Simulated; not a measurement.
# Fe6Sn2, a composed functional: a self-consistent calculation at fixed positions

Program: an electronic-structure code (development build), plane waves with its own PAW datasets. The cell matches entry 1538363 of the Crystallography Open Database, at 1.027 times its volume per atom.

## Input

Lengths are in Å, energies in eV and positions fractional. Keys for the starting density, mixing and convergence are left out.

```yaml
crystal:
  lattice:
    - [5.49496464, 0.0, 0.0]
    - [-2.74748232, 4.75877859, 0.0]
    - [0.0, 0.0, 4.3903224]
  atoms:
    - { symbol: Fe, position: [0.849, 0.698, 0.25] }
    - { symbol: Fe, position: [0.151, 0.849, 0.75] }
    - { symbol: Fe, position: [0.302, 0.151, 0.25] }
    - { symbol: Fe, position: [0.151, 0.302, 0.75] }
    - { symbol: Fe, position: [0.849, 0.151, 0.25] }
    - { symbol: Fe, position: [0.698, 0.849, 0.75] }
    - { symbol: Sn, position: [0.3333, 0.6667, 0.25] }
    - { symbol: Sn, position: [0.6666, 0.3333, 0.75] }
kpoints:
  mp_grid: { grid: [4, 4, 4], shift: [0.0, 0.0, 0.5] }
magnetization:
  spin_polarized: false
scf:
  occupations: { method: cold, width: 0.1671 }
  lower_state_search: "off"
hamiltonian:
  pseudopotentials: { kind: paw }
  xc: { exchange: rpw86, correlation: lyp }
basis:
  ecutwfc: 420
```

## Result

- Free energy: -39172.2898 eV per cell, -4896.5362 eV per atom (its zero depends on the PAW datasets)
- Energy extrapolated to zero smearing: -39172.2834 eV per cell
- Valence electrons: 124
- k-points at the start of the run: 14
- Spin: not polarised

Electrons near each atom are the smooth valence density's integral over a sphere (radii in Å: Fe 1.40, Sn 1.40). The spheres may overlap, only waves up to 11 Å⁻¹ are summed, and the values aren't ionic charges.

| Atom | Electrons |
|---|---|
| Fe 1 | 15.78 |
| Fe 2 | 15.78 |
| Fe 3 | 15.78 |
| Fe 4 | 15.78 |
| Fe 5 | 15.78 |
| Fe 6 | 15.78 |
| Sn 7 | 12.45 |
| Sn 8 | 12.45 |

Long-wave Fourier components of the smooth valence density, as its integral over the cell times exp(-iG·r), in electrons:

| h k l | d, Å | Re | Im |
|---|---|---|---|
| 1 0 0 | 4.759 | 12.5 | 0.00 |
| 1 -1 0 | 4.759 | 12.5 | 0.00 |
| 0 1 0 | 4.759 | 12.5 | 0.00 |
| 1 0 1 | 3.227 | 1.17 | 0.00 |
| 1 0 -1 | 3.227 | -1.17 | 0.00 |
| 1 -1 1 | 3.227 | -1.17 | 0.00 |
| 1 -1 -1 | 3.227 | 1.17 | 0.00 |
| 0 1 1 | 3.227 | -1.16 | 0.00 |
| 0 1 -1 | 3.227 | 1.16 | 0.00 |
| 2 -1 0 | 2.748 | -4.75 | 0.01 |
| 1 1 0 | 2.748 | -4.75 | 0.00 |
| 1 -2 0 | 2.748 | -4.75 | 0.00 |
| 2 0 0 | 2.379 | -34.6 | 0.00 |
| 2 -2 0 | 2.379 | -34.6 | 0.00 |

This state isn't known to be the ground state.
